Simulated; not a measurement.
# Ir12Sn10B4, r2SCAN: a self-consistent calculation at fixed positions

Program: an electronic-structure code (development build), plane waves with its own PAW datasets. The cell is a crystal's, with a point defect. It was generated, and needn't be a real material.

## Input

Lengths are in Å, energies in eV and positions fractional. Keys for the starting density, mixing and convergence are left out.

```yaml
crystal:
  lattice:
    - [6.524925, -0.004344, -0.021139]
    - [-3.266224, 5.6311, -0.059417]
    - [-0.035877, -0.137154, 10.929682]
  atoms:
    - { symbol: Ir, position: [0.246303, 0.991209, 0.128158] }
    - { symbol: Ir, position: [0.235735, 0.986654, 0.623678] }
    - { symbol: Ir, position: [0.734318, 0.730593, 0.369733] }
    - { symbol: Ir, position: [0.740829, 0.748113, 0.870921] }
    - { symbol: Ir, position: [0.026035, 0.274587, 0.14453] }
    - { symbol: Ir, position: [0.982016, 0.235742, 0.633676] }
    - { symbol: Ir, position: [0.263506, 0.027205, 0.386376] }
    - { symbol: Ir, position: [0.290049, 0.053412, 0.866708] }
    - { symbol: Ir, position: [0.740351, 0.739364, 0.124681] }
    - { symbol: Sn, position: [0.715857, 0.727738, 0.611292] }
    - { symbol: Ir, position: [0.974877, 0.263776, 0.369416] }
    - { symbol: Ir, position: [0.028873, 0.245143, 0.878034] }
    - { symbol: Sn, position: [0.363048, 0.692132, 0.264004] }
    - { symbol: Sn, position: [0.319843, 0.663164, 0.745067] }
    - { symbol: Sn, position: [0.678287, 0.349427, 0.265945] }
    - { symbol: Sn, position: [0.656207, 0.317048, 0.747048] }
    - { symbol: Sn, position: [0.007136, 0.603537, 0.002716] }
    - { symbol: Sn, position: [0.986512, 0.612155, 0.517891] }
    - { symbol: Sn, position: [0.629613, 0.998818, 0.004788] }
    - { symbol: Sn, position: [0.579574, 0.007728, 0.505567] }
    - { symbol: Ir, position: [0.39824, 0.406115, 0.991641] }
    - { symbol: Sn, position: [0.375036, 0.378907, 0.505713] }
    - { symbol: B, position: [0.007504, 0.018869, 0.001816] }
    - { symbol: B, position: [0.986944, 0.99832, 0.513633] }
    - { symbol: B, position: [0.020345, 0.011672, 0.249491] }
    - { symbol: B, position: [0.985846, 0.988455, 0.758933] }
kpoints:
  mp_grid: { grid: [3, 3, 2], shift: [0.5, 0.0, 0.5] }
magnetization:
  spin_polarized: false
scf:
  occupations: { method: fermi_dirac }
  lower_state_search: "off"
hamiltonian:
  pseudopotentials: { kind: paw }
  xc: r2scan
basis:
  ecutwfc: 500
```

## Result

- Free energy: -204389.8049 eV per cell, -7861.1463 eV per atom (its zero depends on the PAW datasets)
- Energy extrapolated to zero smearing: -204389.6161 eV per cell
- Valence electrons: 356
- k-points at the start of the run: 9
- Spin: not polarised

Electrons near each atom are the smooth valence density's integral over a sphere (radii in Å: Ir 1.40, Sn 1.40, B 1.15). The spheres may overlap, only waves up to 11 Å⁻¹ are summed, and the values aren't ionic charges.

| Atom | Electrons |
|---|---|
| Ir 1 | 16.34 |
| Ir 2 | 16.77 |
| Ir 3 | 16.46 |
| Ir 4 | 16.46 |
| Ir 5 | 16.43 |
| Ir 6 | 16.57 |
| Ir 7 | 16.60 |
| Ir 8 | 16.46 |
| Ir 9 | 16.40 |
| Sn 10 | 13.09 |
| Ir 11 | 16.39 |
| Ir 12 | 16.73 |
| Sn 13 | 12.36 |
| Sn 14 | 12.35 |
| Sn 15 | 12.45 |
| Sn 16 | 12.44 |
| Sn 17 | 12.45 |
| Sn 18 | 12.78 |
| Sn 19 | 12.59 |
| Sn 20 | 12.71 |
| Ir 21 | 16.27 |
| Sn 22 | 12.85 |
| B 23 | 3.51 |
| B 24 | 3.61 |
| B 25 | 3.43 |
| B 26 | 3.60 |

Long-wave Fourier components of the smooth valence density, as its integral over the cell times exp(-iG·r), in electrons:

| h k l | d, Å | Re | Im |
|---|---|---|---|
| 0 0 1 | 10.927 | -0.40 | -0.30 |
| 1 -1 0 | 5.648 | 32.1 | 0.18 |
| 1 0 0 | 5.641 | 18.9 | -5.27 |
| 0 1 0 | 5.628 | 22.9 | -9.45 |
| 0 0 2 | 5.463 | 20.7 | 2.38 |
| 0 1 -1 | 5.055 | -8.73 | -3.74 |
| 1 0 -1 | 5.050 | -6.72 | -0.50 |
| 1 -1 1 | 5.032 | 12.3 | 7.42 |
| 1 -1 -1 | 5.004 | 9.27 | 5.73 |
| 1 0 1 | 4.976 | 6.00 | -3.26 |
| 0 1 1 | 4.953 | 1.11 | 3.68 |
| 0 1 -2 | 3.970 | -1.78 | 4.25 |
| 1 0 -2 | 3.961 | 5.85 | 5.81 |
| 1 -1 2 | 3.941 | 12.0 | 2.39 |

This state isn't known to be the ground state.
